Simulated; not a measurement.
# Y2Ba2Fe4O10, a composed functional: a self-consistent calculation at fixed positions

Program: an electronic-structure code (development build), plane waves with its own PAW datasets. The cell is strained, with displaced atoms. It was generated, and needn't be a real material. It carries a charge of -1 e.

## Input

Lengths are in Å, energies in eV and positions fractional. Keys for the starting density, mixing and convergence are left out.

```yaml
crystal:
  lattice:
    - [3.976267, 0.001963, 0.007024]
    - [0.003912, 7.917051, -0.066767]
    - [0.01352, -0.064499, 7.697141]
  atoms:
    - { symbol: "Y", position: [0.991015, 0.99668, 0.49997] }
    - { symbol: "Y", position: [0.99504, 0.502701, 0.515841] }
    - { symbol: Ba, position: [0.989806, 0.997615, 0.999159] }
    - { symbol: Ba, position: [0.001931, 0.503963, 0.999146] }
    - { symbol: Fe, position: [0.512547, 0.242359, 0.275514] }
    - { symbol: Fe, position: [0.502092, 0.757014, 0.263443] }
    - { symbol: Fe, position: [0.48495, 0.249965, 0.725371] }
    - { symbol: Fe, position: [0.485204, 0.757882, 0.743761] }
    - { symbol: O, position: [0.511614, 0.266747, 0.003897] }
    - { symbol: O, position: [0.515654, 0.748814, 0.00172] }
    - { symbol: O, position: [0.503557, 0.001883, 0.309494] }
    - { symbol: O, position: [0.501447, 0.511495, 0.324261] }
    - { symbol: O, position: [0.499847, 0.986611, 0.679722] }
    - { symbol: O, position: [0.497871, 0.485597, 0.674516] }
    - { symbol: O, position: [0.995037, 0.250577, 0.303703] }
    - { symbol: O, position: [0.992769, 0.760881, 0.313463] }
    - { symbol: O, position: [0.965163, 0.253615, 0.663058] }
    - { symbol: O, position: [0.958237, 0.75937, 0.691801] }
kpoints:
  mp_grid: { grid: [5, 3, 3], shift: [0.5, 0.5, 0.0] }
magnetization:
  spin_polarized: false
scf:
  occupations: { method: cold, width: 0.0351 }
  lower_state_search: "off"
hamiltonian:
  pseudopotentials: { kind: paw }
  xc:
    exchange: { pbe: { weight: 1.0, kappa: 1.196, mu: 0.2074 } }
    correlation: pbesol
total_charge: -1
basis:
  ecutwfc: 420
```

## Result

- Free energy: -43234.1739 eV per cell, -2401.8986 eV per atom (its zero depends on the PAW datasets)
- Energy extrapolated to zero smearing: -43234.1738 eV per cell
- Valence electrons: 167
- k-points at the start of the run: 23
- Spin: not polarised

Electrons near each atom are the smooth valence density's integral over a sphere (radii in Å: Y 1.40, Ba 1.40, Fe 1.40, O 0.95). The spheres may overlap, only waves up to 11 Å⁻¹ are summed, and the values aren't ionic charges.

| Atom | Electrons |
|---|---|
| Y 1 | 8.90 |
| Y 2 | 8.89 |
| Ba 3 | 7.40 |
| Ba 4 | 7.41 |
| Fe 5 | 15.99 |
| Fe 6 | 16.08 |
| Fe 7 | 15.96 |
| Fe 8 | 16.16 |
| O 9 | 5.59 |
| O 10 | 5.65 |
| O 11 | 5.70 |
| O 12 | 5.64 |
| O 13 | 5.69 |
| O 14 | 5.70 |
| O 15 | 5.65 |
| O 16 | 5.67 |
| O 17 | 5.69 |
| O 18 | 5.69 |

Long-wave Fourier components of the smooth valence density, as the integral over the cell of the density times exp(-iG·r), in electrons:

| h k l | d, Å | Re | Im |
|---|---|---|---|
| 0 1 0 | 7.916 | 2.04 | 0.96 |
| 0 0 1 | 7.696 | -16.6 | 0.23 |
| 0 1 -1 | 5.565 | -0.09 | 4.83 |
| 0 1 1 | 5.472 | -0.76 | 1.49 |
| 1 0 0 | 3.976 | -38.2 | 3.47 |
| 0 2 0 | 3.958 | -38.0 | 4.65 |
| 0 0 2 | 3.848 | -42.9 | -1.91 |
| 1 1 0 | 3.555 | -0.32 | 0.74 |
| 1 -1 0 | 3.552 | -1.05 | 0.57 |
| 0 2 -1 | 3.544 | -4.74 | -0.93 |
| 1 0 1 | 3.538 | -5.48 | -0.24 |
| 1 0 -1 | 3.527 | -9.21 | -0.92 |
| 0 2 1 | 3.496 | -12.0 | 0.71 |
| 0 1 -2 | 3.484 | -0.56 | -2.96 |

This state isn't known to be the ground state. Spin polarisation was switched off, and a magnetic state may lie much lower.
